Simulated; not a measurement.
# HgPd, r2SCAN0: a self-consistent calculation at fixed positions

Program: an electronic-structure code (development build), plane waves with its own PAW datasets. The cell is a known structure type with other elements put in, at an estimated volume. It was generated, and needn't be a real material.

## Input

Lengths are in Å, energies in eV and positions fractional. Keys for the starting density, mixing and convergence are left out.

```yaml
crystal:
  lattice:
    - [0.0, 2.707998, 2.707998]
    - [2.707998, 0.0, 2.707998]
    - [2.707998, 2.707998, 0.0]
  atoms:
    - { symbol: Hg, position: [0.5, 0.5, 0.5], spin: 0.0 }
    - { symbol: Pd, position: [0.0, 0.0, 0.0], spin: 1.0 }
kpoints:
  mp_grid: { grid: [4, 4, 4], shift: [0, 0, 0] }
magnetization:
  spin_polarized: true
scf:
  occupations: { method: fermi_dirac }
hamiltonian:
  pseudopotentials: { kind: paw }
  xc: r2scan0
basis:
  ecutwfc: 500
```

## Result

The hybrid ran on the mesh above. Its free energy and density were then corrected to a 6×6×6 mesh, by adding the change that an r2SCAN run showed between the two meshes.

- Free energy: -20809.9105 eV per cell, -10404.9552 eV per atom (its zero depends on the PAW datasets)
- Valence electrons: 38
- k-points at the start of the run: 8
- Spin: collinear, with every site's spin moment under 0.01 μB

Electrons near each atom are the smooth valence density's integral over a sphere (radii in Å: Hg 1.40, Pd 1.40). The spheres may overlap, only waves up to 11 Å⁻¹ are summed, and the values aren't ionic charges.

| Atom | Electrons |
|---|---|
| Hg 1 | 18.69 |
| Pd 2 | 17.35 |

Long-wave Fourier components of the smooth valence density, as its integral over the cell times exp(-iG·r), in electrons:

| h k l | d, Å | Re | Im |
|---|---|---|---|
| 0 0 1 | 3.127 | -0.83 | 0.00 |
| 0 1 0 | 3.127 | -0.83 | 0.00 |
| 1 0 0 | 3.127 | -0.83 | 0.00 |
| 1 1 1 | 3.127 | -0.83 | 0.00 |
| 0 1 1 | 2.708 | 22.1 | 0.00 |
| 1 0 1 | 2.708 | 22.1 | 0.00 |
| 1 1 0 | 2.708 | 22.1 | 0.00 |
| 0 1 -1 | 1.915 | 14.2 | 0.00 |
| 1 0 -1 | 1.915 | 14.2 | 0.00 |
| 1 1 2 | 1.915 | 14.2 | 0.00 |
| 1 2 1 | 1.915 | 14.2 | 0.00 |
| 1 -1 0 | 1.915 | 14.2 | 0.00 |
| 2 1 1 | 1.915 | 14.2 | 0.00 |
| 0 1 2 | 1.633 | -0.13 | 0.00 |

This state isn't known to be the ground state.
